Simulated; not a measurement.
# Br2Li2O4H8, r2SCAN: a self-consistent calculation at fixed positions

Program: an electronic-structure code (development build), plane waves with its own PAW datasets. The cell comes from a database entry, at a slightly scaled volume.

## Input

Lengths are in Å, energies in eV and positions fractional. Keys for the starting density, mixing and convergence are left out.

```yaml
crystal:
  lattice:
    - [5.313675, 0.0, 0.0]
    - [2.652757, 5.839037, 0.0]
    - [0.888941, 2.722284, 5.748586]
  atoms:
    - { symbol: Br, position: [0.25544, 0.12204, 0.23322] }
    - { symbol: Br, position: [0.74456, 0.87796, 0.76678] }
    - { symbol: Li, position: [0.309, 0.378, 0.483] }
    - { symbol: Li, position: [0.691, 0.622, 0.517] }
    - { symbol: O, position: [0.9858, 0.7182, 0.2951] }
    - { symbol: O, position: [0.0142, 0.2818, 0.7049] }
    - { symbol: O, position: [0.6131, 0.4807, 0.2914] }
    - { symbol: O, position: [0.3869, 0.5193, 0.7086] }
    - { symbol: H, position: [0.978946, 0.862133, 0.315071] }
    - { symbol: H, position: [0.021054, 0.137867, 0.684929] }
    - { symbol: H, position: [0.808113, 0.371732, 0.301509] }
    - { symbol: H, position: [0.191887, 0.628268, 0.698491] }
    - { symbol: H, position: [0.58352, 0.622471, 0.138905] }
    - { symbol: H, position: [0.41648, 0.377529, 0.861095] }
    - { symbol: H, position: [0.967163, 0.779301, 0.127484] }
    - { symbol: H, position: [0.032837, 0.220699, 0.872516] }
kpoints:
  mp_grid: { grid: [4, 4, 3], shift: [0.0, 0.0, 0.0] }
magnetization:
  spin_polarized: false
scf:
  occupations: { method: fermi_dirac }
  lower_state_search: "off"
hamiltonian:
  pseudopotentials: { kind: paw }
  xc: r2scan
basis:
  ecutwfc: 500
```

## Result

- Free energy: -8407.2109 eV per cell, -525.4507 eV per atom (its zero depends on the PAW datasets)
- Energy extrapolated to zero smearing: -8407.2109 eV per cell
- Valence electrons: 52
- k-points at the start of the run: 26
- Spin: not polarised

Electrons near each atom are the smooth valence density's integral over a sphere (radii in Å: Br 1.40, Li 1.40, O 0.95, H 0.66). The spheres may overlap, only waves up to 11 Å⁻¹ are summed, and the values aren't ionic charges.

| Atom | Electrons |
|---|---|
| Br 1 | 6.12 |
| Br 2 | 6.12 |
| Li 3 | 3.03 |
| Li 4 | 3.03 |
| O 5 | 6.04 |
| O 6 | 6.04 |
| O 7 | 6.03 |
| O 8 | 6.03 |
| H 9 | 1.03 |
| H 10 | 1.03 |
| H 11 | 1.04 |
| H 12 | 1.04 |
| H 13 | 1.03 |
| H 14 | 1.03 |
| H 15 | 1.03 |
| H 16 | 1.03 |

Long-wave Fourier components of the smooth valence density, as its integral over the cell times exp(-iG·r), in electrons:

| h k l | d, Å | Re | Im |
|---|---|---|---|
| 0 0 1 | 5.749 | -8.80 | 0.00 |
| 0 1 0 | 5.277 | -9.84 | 0.00 |
| 0 1 1 | 5.133 | 10.3 | 0.00 |
| 1 0 0 | 4.830 | 2.52 | 0.00 |
| 1 1 0 | 4.582 | -1.25 | 0.00 |
| 1 1 1 | 4.318 | -2.88 | 0.00 |
| 1 0 -1 | 3.803 | -0.37 | 0.00 |
| 1 0 1 | 3.602 | 1.05 | 0.00 |
| 0 1 -1 | 3.255 | 1.59 | 0.00 |
| 0 1 2 | 3.154 | -0.53 | 0.00 |
| 1 2 1 | 3.131 | 1.96 | 0.00 |
| 1 1 -1 | 3.129 | -0.03 | 0.00 |
| 1 -1 -1 | 3.043 | 17.7 | 0.00 |
| 1 -1 0 | 3.017 | 13.7 | 0.00 |

This state isn't known to be the ground state.
